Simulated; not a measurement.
# F8H6K2, PBE: a self-consistent calculation at fixed positions

Program: an electronic-structure code (development build), plane waves with its own PAW datasets. The cell is strained, with displaced atoms. It was generated, and needn't be a real material.

## Input

Lengths are in Å, energies in eV and positions fractional. Keys for the starting density, mixing and convergence are left out.

```yaml
crystal:
  lattice:
    - [3.710868, 2.123991, 3.870344]
    - [-3.724369, 2.127098, 3.881427]
    - [-0.00406, -4.358272, 3.934464]
  atoms:
    - { symbol: F, position: [0.546473, 0.925584, 0.249278] }
    - { symbol: F, position: [0.244205, 0.571425, 0.924966] }
    - { symbol: F, position: [0.923392, 0.250605, 0.578201] }
    - { symbol: F, position: [0.416791, 0.078959, 0.752999] }
    - { symbol: F, position: [0.738837, 0.435808, 0.076028] }
    - { symbol: F, position: [0.057999, 0.747722, 0.441248] }
    - { symbol: H, position: [0.435482, 0.055254, 0.253711] }
    - { symbol: H, position: [0.250188, 0.437492, 0.05219] }
    - { symbol: H, position: [0.049756, 0.241398, 0.448955] }
    - { symbol: H, position: [0.527971, 0.964292, 0.729144] }
    - { symbol: H, position: [0.73587, 0.548071, 0.957967] }
    - { symbol: H, position: [0.941565, 0.764688, 0.554394] }
    - { symbol: F, position: [0.238989, 0.242627, 0.249076] }
    - { symbol: F, position: [0.743225, 0.769219, 0.759176] }
    - { symbol: K, position: [0.012219, 0.996571, 0.010792] }
    - { symbol: K, position: [0.48633, 0.493098, 0.507302] }
kpoints:
  mp_grid: { grid: [3, 3, 3], shift: [0.0, 0.0, 0.5] }
magnetization:
  spin_polarized: false
scf:
  occupations: { method: fermi_dirac }
  lower_state_search: "off"
hamiltonian:
  pseudopotentials: { kind: paw }
  xc: pbe
basis:
  ecutwfc: 420
```

## Result

- Free energy: -9645.5174 eV per cell, -602.8448 eV per atom (its zero depends on the PAW datasets)
- Energy extrapolated to zero smearing: -9645.5174 eV per cell
- Valence electrons: 80
- k-points at the start of the run: 14
- Spin: not polarised

Electrons near each atom are the smooth valence density's integral over a sphere (radii in Å: F 0.96, H 0.66, K 1.40). The spheres may overlap, only waves up to 11 Å⁻¹ are summed, and the values aren't ionic charges.

| Atom | Electrons |
|---|---|
| F 1 | 6.88 |
| F 2 | 6.82 |
| F 3 | 6.83 |
| F 4 | 6.92 |
| F 5 | 6.90 |
| F 6 | 6.91 |
| H 7 | 1.31 |
| H 8 | 1.03 |
| H 9 | 1.09 |
| H 10 | 1.48 |
| H 11 | 1.43 |
| H 12 | 1.44 |
| F 13 | 6.75 |
| F 14 | 6.73 |
| K 15 | 7.83 |
| K 16 | 7.83 |

Long-wave Fourier components of the smooth valence density, as its integral over the cell times exp(-iG·r), in electrons:

| h k l | d, Å | Re | Im |
|---|---|---|---|
| 0 0 1 | 5.713 | 0.25 | 0.55 |
| 0 1 0 | 5.633 | 0.81 | -0.17 |
| 1 0 0 | 5.617 | -0.12 | -1.94 |
| 0 1 1 | 4.355 | -2.97 | 0.38 |
| 1 0 1 | 4.345 | -3.89 | -0.27 |
| 1 1 0 | 4.301 | -3.70 | -0.64 |
| 1 1 1 | 3.895 | -2.86 | -1.40 |
| 0 1 -1 | 3.738 | 5.78 | 0.71 |
| 1 0 -1 | 3.735 | 5.35 | -0.13 |
| 1 -1 0 | 3.718 | 6.52 | -0.96 |
| 1 -1 -1 | 3.117 | 1.67 | -0.65 |
| 1 -1 1 | 3.115 | -0.51 | -0.52 |
| 1 1 -1 | 3.109 | 2.20 | -1.52 |
| 0 0 2 | 2.857 | 2.01 | -1.45 |

This state isn't known to be the ground state.
